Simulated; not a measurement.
# Na2As4In2K4, PBE: a self-consistent calculation at fixed positions

Program: an electronic-structure code (development build), plane waves with its own PAW datasets. The cell is strained, with displaced atoms. It was generated, and needn't be a real material.

## Input

Lengths are in Å, energies in eV and positions fractional. Keys for the starting density, mixing and convergence are left out.

```yaml
crystal:
  lattice:
    - [0.005892, 0.113907, 6.729131]
    - [6.873489, 0.084165, 0.005881]
    - [3.528817, 7.72995, -3.233257]
  atoms:
    - { symbol: Na, position: [0.254166, 0.011112, 0.996589] }
    - { symbol: Na, position: [0.752384, 0.989584, 0.006269] }
    - { symbol: As, position: [0.595707, 0.602118, 0.203824] }
    - { symbol: As, position: [0.41761, 0.376977, 0.81466] }
    - { symbol: As, position: [0.906384, 0.815886, 0.786637] }
    - { symbol: As, position: [0.103246, 0.197092, 0.203249] }
    - { symbol: In, position: [0.729346, 0.481944, 0.995928] }
    - { symbol: In, position: [0.264428, 0.493636, 0.013836] }
    - { symbol: K, position: [0.831319, 0.41193, 0.658446] }
    - { symbol: K, position: [0.17306, 0.582184, 0.349322] }
    - { symbol: K, position: [0.684161, 0.052937, 0.363653] }
    - { symbol: K, position: [0.298521, 0.924855, 0.623172] }
kpoints:
  mp_grid: { grid: [3, 3, 3], shift: [0.5, 0.0, 0.5] }
magnetization:
  spin_polarized: false
scf:
  occupations: { method: fermi_dirac }
  lower_state_search: "off"
hamiltonian:
  pseudopotentials: { kind: paw }
  xc: pbe
basis:
  ecutwfc: 420
```

## Result

- Free energy: -39749.7062 eV per cell, -3312.4755 eV per atom (its zero depends on the PAW datasets)
- Energy extrapolated to zero smearing: -39749.7057 eV per cell
- Valence electrons: 140
- k-points at the start of the run: 14
- Spin: not polarised

Electrons near each atom are the smooth valence density's integral over a sphere (radii in Å: Na 1.40, As 1.40, In 1.40, K 1.40). The spheres may overlap, only waves up to 11 Å⁻¹ are summed, and the values aren't ionic charges.

| Atom | Electrons |
|---|---|
| Na 1 | 8.32 |
| Na 2 | 8.31 |
| As 3 | 14.05 |
| As 4 | 14.12 |
| As 5 | 13.96 |
| As 6 | 14.06 |
| In 7 | 11.52 |
| In 8 | 11.53 |
| K 9 | 7.83 |
| K 10 | 7.83 |
| K 11 | 7.84 |
| K 12 | 7.84 |

Long-wave Fourier components of the smooth valence density, as the integral over the cell of the density times exp(-iG·r), in electrons:

| h k l | d, Å | Re | Im |
|---|---|---|---|
| 0 0 1 | 7.740 | 37.4 | -1.41 |
| 0 1 1 | 6.339 | -18.5 | -2.52 |
| 1 0 0 | 6.246 | -1.52 | -0.10 |
| 0 1 0 | 6.225 | -15.9 | -2.77 |
| 1 0 -1 | 6.095 | -2.01 | -1.76 |
| 1 1 0 | 4.810 | 4.43 | 1.00 |
| 1 -1 -1 | 4.804 | -1.98 | -0.06 |
| 0 1 2 | 4.176 | 3.84 | -1.56 |
| 1 1 1 | 4.162 | -21.5 | 3.17 |
| 1 0 1 | 4.162 | -7.15 | 1.09 |
| 1 -1 0 | 4.094 | 26.7 | -1.97 |
| 0 1 -1 | 4.079 | -4.09 | -6.27 |
| 1 -1 -2 | 4.069 | -25.7 | 0.31 |
| 1 0 -2 | 4.029 | -3.92 | 0.74 |

This state isn't known to be the ground state.
